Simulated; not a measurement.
# F6TiNi, a composed functional: a self-consistent calculation at fixed positions

Program: an electronic-structure code (development build), plane waves with its own PAW datasets. The cell is a known structure type with other elements put in, at an estimated volume. It was generated, and needn't be a real material.

## Input

Lengths are in Å, energies in eV and positions fractional. Keys for the starting density, mixing and convergence are left out.

```yaml
crystal:
  lattice:
    - [2.41579545, 4.18427373, 0.0]
    - [-2.41579545, 4.18427373, 0.0]
    - [0.0, -2.78951648, 4.45416934]
  atoms:
    - { symbol: F, position: [0.244, 0.624, 0.775] }
    - { symbol: F, position: [0.907, 0.244, 0.775] }
    - { symbol: F, position: [0.624, 0.907, 0.775] }
    - { symbol: F, position: [0.756, 0.376, 0.225] }
    - { symbol: F, position: [0.093, 0.756, 0.225] }
    - { symbol: F, position: [0.376, 0.093, 0.225] }
    - { symbol: Ti, position: [0.0, 0.0, 0.0] }
    - { symbol: Ni, position: [0.5, 0.5, 0.5] }
kpoints:
  mp_grid: { grid: [5, 5, 4], shift: [0.0, 0.0, 0.5] }
magnetization:
  spin_polarized: false
scf:
  occupations: { method: fermi_dirac, width: 0.0165 }
  lower_state_search: "off"
hamiltonian:
  pseudopotentials: { kind: paw }
  xc:
    exchange: { pbe: { weight: 1.0, kappa: 0.645, mu: 0.2248 } }
    correlation: lyp
basis:
  ecutwfc: 420
```

## Result

- Free energy: -13197.4629 eV per cell, -1649.6829 eV per atom (its zero depends on the PAW datasets)
- Energy extrapolated to zero smearing: -13197.4577 eV per cell
- Valence electrons: 72
- k-points at the start of the run: 50
- Spin: not polarised

Electrons near each atom are the smooth valence density's integral over a sphere (radii in Å: F 0.96, Ti 1.40, Ni 1.38). The spheres may overlap, only waves up to 11 Å⁻¹ are summed, and the values aren't ionic charges.

| Atom | Electrons |
|---|---|
| F 1 | 6.76 |
| F 2 | 6.75 |
| F 3 | 6.75 |
| F 4 | 6.76 |
| F 5 | 6.75 |
| F 6 | 6.75 |
| Ti 7 | 13.41 |
| Ni 8 | 17.53 |

Long-wave Fourier components of the smooth valence density, as its integral over the cell times exp(-iG·r), in electrons:

| h k l | d, Å | Re | Im |
|---|---|---|---|
| 0 0 1 | 4.454 | -0.48 | 0.00 |
| 0 1 0 | 3.993 | -4.43 | 0.00 |
| 1 0 0 | 3.993 | -4.43 | 0.00 |
| 1 1 -1 | 3.993 | -4.43 | 0.00 |
| 0 1 -1 | 3.546 | 25.5 | 0.00 |
| 1 0 -1 | 3.546 | 25.5 | 0.00 |
| 1 1 0 | 3.546 | 25.5 | 0.00 |
| 1 1 -2 | 2.611 | 16.6 | 0.00 |
| 0 1 1 | 2.611 | 16.6 | 0.00 |
| 1 0 1 | 2.611 | 16.6 | 0.00 |
| 1 2 -1 | 2.416 | 4.13 | 0.00 |
| 1 -1 0 | 2.416 | 4.13 | 0.00 |
| 2 1 -1 | 2.416 | 4.13 | 0.00 |
| 0 1 -2 | 2.252 | -6.65 | 0.00 |

This state isn't known to be the ground state.
